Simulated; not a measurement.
# Dy2As2, r2SCAN: a self-consistent calculation at fixed positions

Program: an electronic-structure code (development build), plane waves with its own PAW datasets. The cell is a known structure type with other elements put in, at an estimated volume. It was generated, and needn't be a real material.

## Input

Lengths are in Å, energies in eV and positions fractional. Keys for the starting density, mixing and convergence are left out.

```yaml
crystal:
  lattice:
    - [5.79672366, 2.89836183, 2.89836183]
    - [2.89836183, 5.79672366, 2.89836183]
    - [2.89836183, 2.89836183, 5.79672366]
  atoms:
    - { symbol: Dy, position: [0.0, 0.0, 0.0], spin: 5.0 }
    - { symbol: Dy, position: [0.5, 0.5, 0.5], spin: -5.0 }
    - { symbol: As, position: [0.25, 0.25, 0.25] }
    - { symbol: As, position: [0.75, 0.75, 0.75] }
kpoints:
  mp_grid: { grid: [5, 5, 5], shift: [0.5, 0.5, 0.5] }
magnetization:
  spin_polarized: true
scf:
  occupations: { method: gaussian, width: 0.0667 }
hamiltonian:
  pseudopotentials: { kind: paw }
  xc: r2scan
basis:
  ecutwfc: 500
```

## Result

- Free energy: -30972.4143 eV per cell, -7743.1036 eV per atom (its zero depends on the PAW datasets)
- Energy extrapolated to zero smearing: -30972.4133 eV per cell
- Valence electrons: 70
- k-points at the start of the run: 63 (the crystal's symmetry wasn't imposed)
- Spin: collinear
- Total spin moment of the cell: about 0.0 μB

Electrons near each atom are the smooth valence density's integral over a sphere (radii in Å: Dy 1.40, As 1.40). The spheres may overlap, only waves up to 11 Å⁻¹ are summed, and the values aren't ionic charges. The spin moments are the program's own, from other spheres that don't overlap.

| Atom | Electrons | Spin moment, μB |
|---|---|---|
| Dy 1 | 17.69 | 4.92 |
| Dy 2 | 17.69 | -4.92 |
| As 3 | 14.29 | 0.00 |
| As 4 | 14.29 | 0.00 |

Long-wave Fourier components of the smooth valence density, as its integral over the cell times exp(-iG·r), in electrons:

| h k l | d, Å | Re | Im |
|---|---|---|---|
| 0 1 1 | 3.347 | 5.12 | 0.00 |
| 1 0 1 | 3.347 | 5.12 | 0.00 |
| 1 1 0 | 3.347 | 5.12 | 0.00 |
| 2 2 2 | 3.347 | 5.16 | 0.00 |
| 1 1 2 | 2.898 | 44.2 | 0.00 |
| 2 1 1 | 2.898 | 44.2 | 0.00 |
| 1 2 1 | 2.898 | 44.2 | 0.00 |
| 0 1 -1 | 2.050 | 32.2 | 0.00 |
| 2 3 3 | 2.050 | 32.2 | 0.00 |
| 3 2 3 | 2.050 | 32.2 | 0.00 |
| 1 0 -1 | 2.050 | 32.2 | 0.00 |
| 1 -1 0 | 2.050 | 32.2 | 0.00 |
| 3 3 2 | 2.050 | 32.2 | 0.00 |
| 0 0 2 | 1.748 | 2.08 | 0.00 |

This state isn't known to be the ground state. An open f shell has many self-consistent states, and a run often ends in a higher one.
